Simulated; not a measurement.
# Cr6O8, revPBE: a self-consistent calculation at fixed positions

Program: an electronic-structure code (development build), plane waves with its own PAW datasets. The cell is a known structure type with other elements put in, then strained and with its atoms displaced. It was generated, and needn't be a real material.

## Input

Lengths are in Å, energies in eV and positions fractional. Keys for the starting density, mixing and convergence are left out.

```yaml
crystal:
  lattice:
    - [2.819246, -0.016851, -0.019083]
    - [1.437434, -4.691663, 0.121747]
    - [0.064527, 0.268989, -9.451359]
  atoms:
    - { symbol: Cr, position: [0.132096, 0.784152, 0.76299] }
    - { symbol: Cr, position: [0.888976, 0.25587, 0.234808] }
    - { symbol: Cr, position: [0.36051, 0.264185, 0.936824] }
    - { symbol: Cr, position: [0.659259, 0.739996, 0.448352] }
    - { symbol: Cr, position: [0.638163, 0.740527, 0.089094] }
    - { symbol: Cr, position: [0.332446, 0.25502, 0.573697] }
    - { symbol: O, position: [0.014709, 0.992545, 0.995191] }
    - { symbol: O, position: [0.013347, 0.991382, 0.496303] }
    - { symbol: O, position: [0.500962, 0.07376, 0.75604] }
    - { symbol: O, position: [0.550945, 0.907569, 0.261655] }
    - { symbol: O, position: [0.28395, 0.478605, 0.379583] }
    - { symbol: O, position: [0.704012, 0.543948, 0.885764] }
    - { symbol: O, position: [0.759518, 0.524153, 0.594941] }
    - { symbol: O, position: [0.239899, 0.494254, 0.126228] }
kpoints:
  mp_grid: { grid: [7, 4, 2], shift: [0.0, 0.5, 0.0] }
magnetization:
  spin_polarized: false
scf:
  occupations: { method: fermi_dirac }
  lower_state_search: "off"
hamiltonian:
  pseudopotentials: { kind: paw }
  xc: revpbe
basis:
  ecutwfc: 420
```

## Result

- Free energy: -24830.3314 eV per cell, -1773.5951 eV per atom (its zero depends on the PAW datasets)
- Energy extrapolated to zero smearing: -24829.9435 eV per cell
- Valence electrons: 132
- k-points at the start of the run: 28
- Spin: not polarised

Electrons near each atom are the smooth valence density's integral over a sphere (radii in Å: Cr 1.40, O 0.95). The spheres may overlap, only waves up to 11 Å⁻¹ are summed, and the values aren't ionic charges.

| Atom | Electrons |
|---|---|
| Cr 1 | 13.61 |
| Cr 2 | 13.44 |
| Cr 3 | 14.36 |
| Cr 4 | 15.19 |
| Cr 5 | 14.87 |
| Cr 6 | 14.60 |
| O 7 | 5.75 |
| O 8 | 5.84 |
| O 9 | 5.80 |
| O 10 | 5.77 |
| O 11 | 5.75 |
| O 12 | 5.74 |
| O 13 | 5.88 |
| O 14 | 5.85 |

Long-wave Fourier components of the smooth valence density, as its integral over the cell times exp(-iG·r), in electrons:

| h k l | d, Å | Re | Im |
|---|---|---|---|
| 0 0 1 | 9.439 | 0.59 | -1.20 |
| 0 0 2 | 4.720 | 9.47 | -2.60 |
| 0 1 0 | 4.677 | -1.88 | 2.17 |
| 0 1 -1 | 4.289 | 0.06 | -5.32 |
| 0 1 1 | 4.100 | 0.08 | 3.08 |
| 0 1 -2 | 3.420 | -2.77 | -1.60 |
| 0 1 2 | 3.232 | -6.23 | 1.31 |
| 0 0 3 | 3.147 | -11.1 | 2.43 |
| 1 1 0 | 2.708 | -14.4 | -2.48 |
| 1 0 0 | 2.690 | -8.97 | -0.59 |
| 0 1 -3 | 2.682 | -40.8 | -3.50 |
| 1 0 1 | 2.607 | 13.5 | -1.97 |
| 1 1 -1 | 2.605 | 16.0 | -0.69 |
| 1 1 1 | 2.601 | -8.58 | 3.20 |

This state isn't known to be the ground state.
